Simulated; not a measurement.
# SeBr4O, r2SCAN: a self-consistent calculation at fixed positions

Program: an electronic-structure code (development build), plane waves with its own PAW datasets. The system is an isolated atom, molecule or cluster in a periodic box.

## Input

Lengths are in Å, energies in eV and positions fractional. Keys for the starting density, mixing and convergence are left out.

```yaml
crystal:
  lattice:
    - [11.867214, 0.0, 0.0]
    - [0.0, 11.867214, 0.0]
    - [0.0, 0.0, 11.867214]
  atoms:
    - { symbol: Se, position: [0.5, 0.5, 0.5] }
    - { symbol: Br, position: [0.68221347, 0.5, 0.5] }
    - { symbol: Br, position: [0.408893265, 0.657801494, 0.5] }
    - { symbol: Br, position: [0.408893265, 0.342198506, 0.5] }
    - { symbol: Br, position: [0.5, 0.5, 0.68221347] }
    - { symbol: O, position: [0.5, 0.5, 0.370622523] }
kpoints:
  mp_grid: { grid: [1, 1, 1], shift: [0.0, 0.0, 0.0] }
magnetization:
  spin_polarized: false
scf:
  occupations: { method: fermi_dirac }
  lower_state_search: "off"
hamiltonian:
  pseudopotentials: { kind: paw }
  xc: r2scan
total_charge: -1
basis:
  ecutwfc: 500
```

## Result

- Free energy: -17214.8039 eV per cell, -2869.1340 eV per atom (its zero depends on the PAW datasets)
- Energy extrapolated to zero smearing: -17214.7346 eV per cell
- Valence electrons: 51
- k-points at the start of the run: 1
- Spin: not polarised

Electrons near each atom are the smooth valence density's integral over a sphere (radii in Å: Se 1.40, Br 1.40, O 0.95). The spheres may overlap, only waves up to 11 Å⁻¹ are summed, and the values aren't ionic charges.

| Atom | Electrons |
|---|---|
| Se 1 | 17.38 |
| Br 2 | 6.31 |
| Br 3 | 6.32 |
| Br 4 | 6.32 |
| Br 5 | 6.38 |
| O 6 | 5.98 |

Long-wave Fourier components of the smooth valence density, as its integral over the cell times exp(-iG·r), in electrons:

| h k l | d, Å | Re | Im |
|---|---|---|---|
| 0 0 1 | 11.867 | -42.5 | 1.73 |
| 0 1 0 | 11.867 | -42.4 | 0.00 |
| 1 0 0 | 11.867 | -42.4 | -1.18 |
| 0 1 1 | 8.391 | 34.8 | -1.44 |
| 0 1 -1 | 8.391 | 34.8 | 1.44 |
| 1 0 1 | 8.391 | 34.8 | -0.34 |
| 1 0 -1 | 8.391 | 34.8 | 2.55 |
| 1 1 0 | 8.391 | 35.7 | -2.04 |
| 1 -1 0 | 8.391 | 35.7 | -2.04 |
| 1 1 1 | 6.851 | -28.8 | 3.09 |
| 1 1 -1 | 6.851 | -28.8 | 0.73 |
| 1 -1 1 | 6.851 | -28.8 | 3.09 |
| 1 -1 -1 | 6.851 | -28.8 | 0.73 |
| 0 0 2 | 5.934 | 26.5 | 1.47 |

This state isn't known to be the ground state.
